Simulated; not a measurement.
# In4As4Sr2, HSE06: a self-consistent calculation at fixed positions

Program: an electronic-structure code (development build), plane waves with its own PAW datasets. The cell is a crystal's, with a point defect. It was generated, and needn't be a real material.

## Input

Lengths are in Å, energies in eV and positions fractional. Keys for the starting density, mixing and convergence are left out.

```yaml
crystal:
  lattice:
    - [2.102479, 3.647433, -0.015501]
    - [-2.113395, 3.653735, -0.023567]
    - [0.034594, -0.096748, 18.202257]
  atoms:
    - { symbol: In, position: [0.295286, 0.309982, 0.166747] }
    - { symbol: In, position: [0.711902, 0.508978, 0.67463] }
    - { symbol: In, position: [0.357795, 0.287328, 0.31435] }
    - { symbol: As, position: [0.716119, 0.578306, 0.812746] }
    - { symbol: Sr, position: [0.954977, 0.928846, 0.985237] }
    - { symbol: Sr, position: [0.915858, 0.982573, 0.513885] }
    - { symbol: As, position: [0.308373, 0.357732, 0.60924] }
    - { symbol: In, position: [0.623797, 0.729385, 0.10202] }
    - { symbol: As, position: [0.331473, 0.269078, 0.880192] }
    - { symbol: As, position: [0.707955, 0.599155, 0.387881] }
kpoints:
  mp_grid: { grid: [3, 3, 1], shift: [0, 0, 0] }
magnetization:
  spin_polarized: false
scf:
  occupations: { method: fermi_dirac, width: 0.0337 }
hamiltonian:
  pseudopotentials: { kind: paw }
  xc: hse06
basis:
  ecutwfc: 420
```

## Result

The hybrid ran on the mesh above. Its free energy and density were then corrected to a 5×5×1 mesh, by adding the change that a PBE run showed between the two meshes.

- Free energy: -48930.3691 eV per cell, -4893.0369 eV per atom (its zero depends on the PAW datasets)
- Valence electrons: 132
- k-points at the start of the run: 5
- Spin: not polarised

Electrons near each atom are the smooth valence density's integral over a sphere (radii in Å: In 1.40, As 1.40, Sr 1.40). The spheres may overlap, only waves up to 11 Å⁻¹ are summed, and the values aren't ionic charges.

| Atom | Electrons |
|---|---|
| In 1 | 11.65 |
| In 2 | 11.62 |
| In 3 | 11.41 |
| As 4 | 13.90 |
| Sr 5 | 8.10 |
| Sr 6 | 8.08 |
| As 7 | 14.35 |
| In 8 | 11.74 |
| As 9 | 13.97 |
| As 10 | 14.05 |

Long-wave Fourier components of the smooth valence density, as the integral over the cell of the density times exp(-iG·r), in electrons:

| h k l | d, Å | Re | Im |
|---|---|---|---|
| 0 0 1 | 18.201 | -0.48 | 6.22 |
| 0 0 2 | 9.101 | -4.41 | 1.45 |
| 0 0 3 | 6.067 | -1.25 | 1.58 |
| 0 0 4 | 4.550 | -40.0 | -8.79 |
| 0 1 0 | 3.656 | -32.0 | -12.5 |
| 1 1 0 | 3.650 | -29.3 | -1.06 |
| 1 0 0 | 3.646 | -21.0 | 5.32 |
| 0 0 5 | 3.640 | 4.28 | 0.55 |
| 0 1 -1 | 3.590 | 7.15 | 13.5 |
| 1 1 -1 | 3.587 | -13.0 | -6.36 |
| 0 1 1 | 3.578 | 11.7 | -6.46 |
| 1 0 -1 | 3.577 | 5.12 | -8.08 |
| 1 0 1 | 3.574 | -9.41 | -1.44 |
| 1 1 1 | 3.572 | -0.94 | 5.88 |

This state isn't known to be the ground state.
